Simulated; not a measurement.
# Ag2Sn2O2, PBE with spin-orbit coupling: a self-consistent calculation at fixed positions

Program: an electronic-structure code (development build), plane waves with its own PAW datasets. The cell is a known structure type with other elements put in, at an estimated volume. It was generated, and needn't be a real material.

## Input

Lengths are in Å, energies in eV and positions fractional. Keys for the starting density, mixing and convergence are left out.

```yaml
crystal:
  lattice:
    - [4.187638, 0.0, 0.0]
    - [-2.093819, 3.626604, 0.0]
    - [0.0, 0.0, 6.567161]
  atoms:
    - { symbol: Ag, position: [0.6667, 0.3333, 0.30797] }
    - { symbol: Ag, position: [0.3334, 0.6667, 0.80797] }
    - { symbol: Sn, position: [0.6667, 0.3333, 0.72] }
    - { symbol: Sn, position: [0.3334, 0.6667, 0.22] }
    - { symbol: O, position: [0.0, 0.0, 0.0] }
    - { symbol: O, position: [0.0, 0.0, 0.5] }
kpoints:
  mp_grid: { grid: [5, 5, 3], shift: [0.0, 0.0, 0.0] }
magnetization:
  noncollinear: true
  spin_orbit: true
scf:
  occupations: { method: fermi_dirac }
hamiltonian:
  pseudopotentials: { kind: paw_fr }
  xc: pbe
basis:
  ecutwfc: 420
```

## Result

- Free energy: -28365.8058 eV per cell, -4727.6343 eV per atom (its zero depends on the PAW datasets)
- Energy extrapolated to zero smearing: -28365.7477 eV per cell
- Valence electrons: 78
- k-points at the start of the run: 24
- Spin: spinor wavefunctions, with every site's spin moment under 0.01 μB

Electrons near each atom are the smooth valence density's integral over a sphere (radii in Å: Ag 1.40, Sn 1.40, O 0.95). The spheres may overlap, only waves up to 11 Å⁻¹ are summed, and the values aren't ionic charges.

| Atom | Electrons |
|---|---|
| Ag 1 | 18.33 |
| Ag 2 | 18.33 |
| Sn 3 | 12.34 |
| Sn 4 | 12.34 |
| O 5 | 5.37 |
| O 6 | 5.37 |

Long-wave Fourier components of the smooth valence density, as its integral over the cell times exp(-iG·r), in electrons:

| h k l | d, Å | Re | Im |
|---|---|---|---|
| 0 1 0 | 3.627 | -13.5 | 0.00 |
| 1 0 0 | 3.627 | -13.5 | 0.01 |
| 1 -1 0 | 3.627 | -13.5 | 0.01 |
| 0 0 2 | 3.284 | -26.9 | 11.4 |
| 0 1 1 | 3.175 | -6.77 | 10.8 |
| 0 1 -1 | 3.175 | 6.77 | 10.8 |
| 1 0 1 | 3.175 | 6.77 | -10.8 |
| 1 0 -1 | 3.175 | -6.77 | -10.8 |
| 1 -1 1 | 3.175 | -6.77 | 10.8 |
| 1 -1 -1 | 3.175 | 6.77 | 10.8 |
| 0 1 2 | 2.434 | 21.5 | -4.57 |
| 0 1 -2 | 2.434 | 21.5 | 4.57 |
| 1 0 2 | 2.434 | 21.5 | -4.58 |
| 1 0 -2 | 2.434 | 21.5 | 4.57 |

This state isn't known to be the ground state.
